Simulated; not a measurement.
# La3Pd3Mg3, PBEsol with spin-orbit coupling: a self-consistent calculation at fixed positions

Program: an electronic-structure code (development build), plane waves with its own PAW datasets. The cell is a known structure type with other elements put in, at an estimated volume. It was generated, and needn't be a real material.

## Input

Lengths are in Å, energies in eV and positions fractional. Keys for the starting density, mixing and convergence are left out.

```yaml
crystal:
  lattice:
    - [3.922376, 6.793751, 0.0]
    - [-3.922376, 6.793751, 0.0]
    - [0.0, 0.0, 4.195557]
  atoms:
    - { symbol: La, position: [0.58362, 0.41638, 0.5] }
    - { symbol: La, position: [0.41638, 0.0, 0.5] }
    - { symbol: La, position: [0.0, 0.58362, 0.5] }
    - { symbol: Pd, position: [0.0, 0.0, 0.5] }
    - { symbol: Mg, position: [0.2375, 0.7625, 0.0] }
    - { symbol: Mg, position: [0.7625, 0.0, 0.0] }
    - { symbol: Mg, position: [0.0, 0.2375, 0.0] }
    - { symbol: Pd, position: [0.3333, 0.3334, 0.0] }
    - { symbol: Pd, position: [0.6667, 0.6666, 0.0] }
kpoints:
  mp_grid: { grid: [3, 3, 4], shift: [0.0, 0.0, 0.0] }
magnetization:
  noncollinear: true
  spin_orbit: true
scf:
  occupations: { method: fermi_dirac, width: 0.0163 }
hamiltonian:
  pseudopotentials: { kind: paw_fr }
  xc: pbesol
basis:
  ecutwfc: 420
```

## Result

- Free energy: -44967.1473 eV per cell, -4996.3497 eV per atom (its zero depends on the PAW datasets)
- Energy extrapolated to zero smearing: -44967.1438 eV per cell
- Valence electrons: 117
- k-points at the start of the run: 12
- Spin: spinor wavefunctions, with every site's spin moment under 0.01 μB

Electrons near each atom are the smooth valence density's integral over a sphere (radii in Å: La 1.40, Pd 1.40, Mg 1.40). The spheres may overlap, only waves up to 11 Å⁻¹ are summed, and the values aren't ionic charges.

| Atom | Electrons |
|---|---|
| La 1 | 8.17 |
| La 2 | 8.17 |
| La 3 | 8.17 |
| Pd 4 | 17.26 |
| Mg 5 | 8.96 |
| Mg 6 | 8.96 |
| Mg 7 | 8.96 |
| Pd 8 | 17.25 |
| Pd 9 | 17.25 |

Long-wave Fourier components of the smooth valence density, as its integral over the cell times exp(-iG·r), in electrons:

| h k l | d, Å | Re | Im |
|---|---|---|---|
| 0 1 0 | 6.794 | 4.20 | 0.00 |
| 1 0 0 | 6.794 | 4.21 | 0.00 |
| 1 1 0 | 6.794 | 4.21 | 0.00 |
| 0 0 1 | 4.196 | 19.9 | 0.00 |
| 1 2 0 | 3.922 | 27.9 | 3.74 |
| 1 -1 0 | 3.922 | 27.9 | 3.74 |
| 2 1 0 | 3.922 | 27.9 | -3.74 |
| 0 1 1 | 3.570 | -13.8 | 0.00 |
| 0 1 -1 | 3.570 | -13.8 | 0.00 |
| 1 0 1 | 3.570 | -13.8 | 0.00 |
| 1 0 -1 | 3.570 | -13.8 | 0.00 |
| 1 1 1 | 3.570 | -13.8 | 0.00 |
| 1 1 -1 | 3.570 | -13.8 | 0.00 |
| 0 2 0 | 3.397 | 2.34 | 0.00 |

This state isn't known to be the ground state.
